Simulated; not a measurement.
# F6CdTi, r2SCAN +U: a self-consistent calculation at fixed positions

Program: an electronic-structure code (development build), plane waves with its own PAW datasets. The cell is strained, with displaced atoms. It was generated, and needn't be a real material.

## Input

Lengths are in Å, energies in eV and positions fractional. Keys for the starting density, mixing and convergence are left out.

```yaml
crystal:
  lattice:
    - [5.47274, -0.01754, 0.06687]
    - [-2.75156, 4.757406, -0.031309]
    - [-2.682423, 1.593815, 4.56125]
  atoms:
    - { symbol: F, position: [0.451815, 0.987219, 0.208711] }
    - { symbol: F, position: [0.00187, 0.218653, 0.180167] }
    - { symbol: F, position: [0.746457, 0.626884, 0.190721] }
    - { symbol: F, position: [0.613918, 0.049873, 0.786866] }
    - { symbol: F, position: [0.961811, 0.809003, 0.826242] }
    - { symbol: F, position: [0.217738, 0.36794, 0.8129] }
    - { symbol: Cd, position: [0.022405, 0.024111, 0.018646] }
    - { symbol: Ti, position: [0.514442, 0.501521, 0.487449], spin: 1.0 }
kpoints:
  mp_grid: { grid: [4, 4, 4], shift: [0.5, 0.0, 0.5] }
magnetization:
  spin_polarized: true
scf:
  occupations: { method: fermi_dirac }
hamiltonian:
  pseudopotentials: { kind: paw }
  xc: r2scan
  hubbard:
    projectors: all-electron-ortho-atomic
    sites: [{ species: Ti, l: d, u_eff: 1.24 }]
basis:
  ecutwfc: 500
```

## Result

- Free energy: -15625.4277 eV per cell, -1953.1785 eV per atom (its zero depends on the PAW datasets)
- Energy extrapolated to zero smearing: -15625.4181 eV per cell
- Valence electrons: 74
- k-points at the start of the run: 32
- Spin: collinear
- Total spin moment of the cell: about 2.0 μB

Electrons near each atom are the smooth valence density's integral over a sphere (radii in Å: F 0.96, Cd 1.40, Ti 1.40). The spheres may overlap, only waves up to 11 Å⁻¹ are summed, and the values aren't ionic charges. The spin moments are the program's own, from other spheres that don't overlap.

| Atom | Electrons | Spin moment, μB |
|---|---|---|
| F 1 | 6.67 | -0.04 |
| F 2 | 6.80 | 0.15 |
| F 3 | 6.71 | 0.06 |
| F 4 | 6.71 | -0.04 |
| F 5 | 6.80 | 0.13 |
| F 6 | 6.83 | 0.13 |
| Cd 7 | 20.69 | 0.31 |
| Ti 8 | 9.94 | 0.94 |

Eigenvalues of the Hubbard occupation matrices (spin up; spin down):

- Ti 8 3d: 0.07 0.09 0.14 0.26 0.99; 0.03 0.04 0.05 0.09 0.14

Long-wave Fourier components of the smooth valence density, as the integral over the cell of the density times exp(-iG·r), in electrons:

| h k l | d, Å | Re | Im |
|---|---|---|---|
| 0 0 1 | 4.593 | 20.9 | -2.74 |
| 1 0 0 | 4.503 | 9.94 | 2.41 |
| 0 1 0 | 4.488 | 14.5 | -4.24 |
| 1 -1 -1 | 4.465 | 12.1 | 2.84 |
| 1 -1 0 | 3.952 | 24.7 | 2.30 |
| 0 1 1 | 3.912 | 24.3 | -3.01 |
| 1 0 -1 | 3.858 | 22.2 | -2.97 |
| 1 0 1 | 2.814 | 25.5 | -0.65 |
| 0 1 -1 | 2.787 | 20.4 | -2.05 |
| 1 -1 -2 | 2.762 | 19.5 | -2.11 |
| 1 -2 -1 | 2.748 | 3.92 | -0.84 |
| 2 -1 -1 | 2.736 | 5.57 | -2.49 |
| 1 1 0 | 2.732 | 4.58 | -2.80 |
| 1 -1 1 | 2.406 | 5.26 | 0.47 |

This state isn't known to be the ground state.
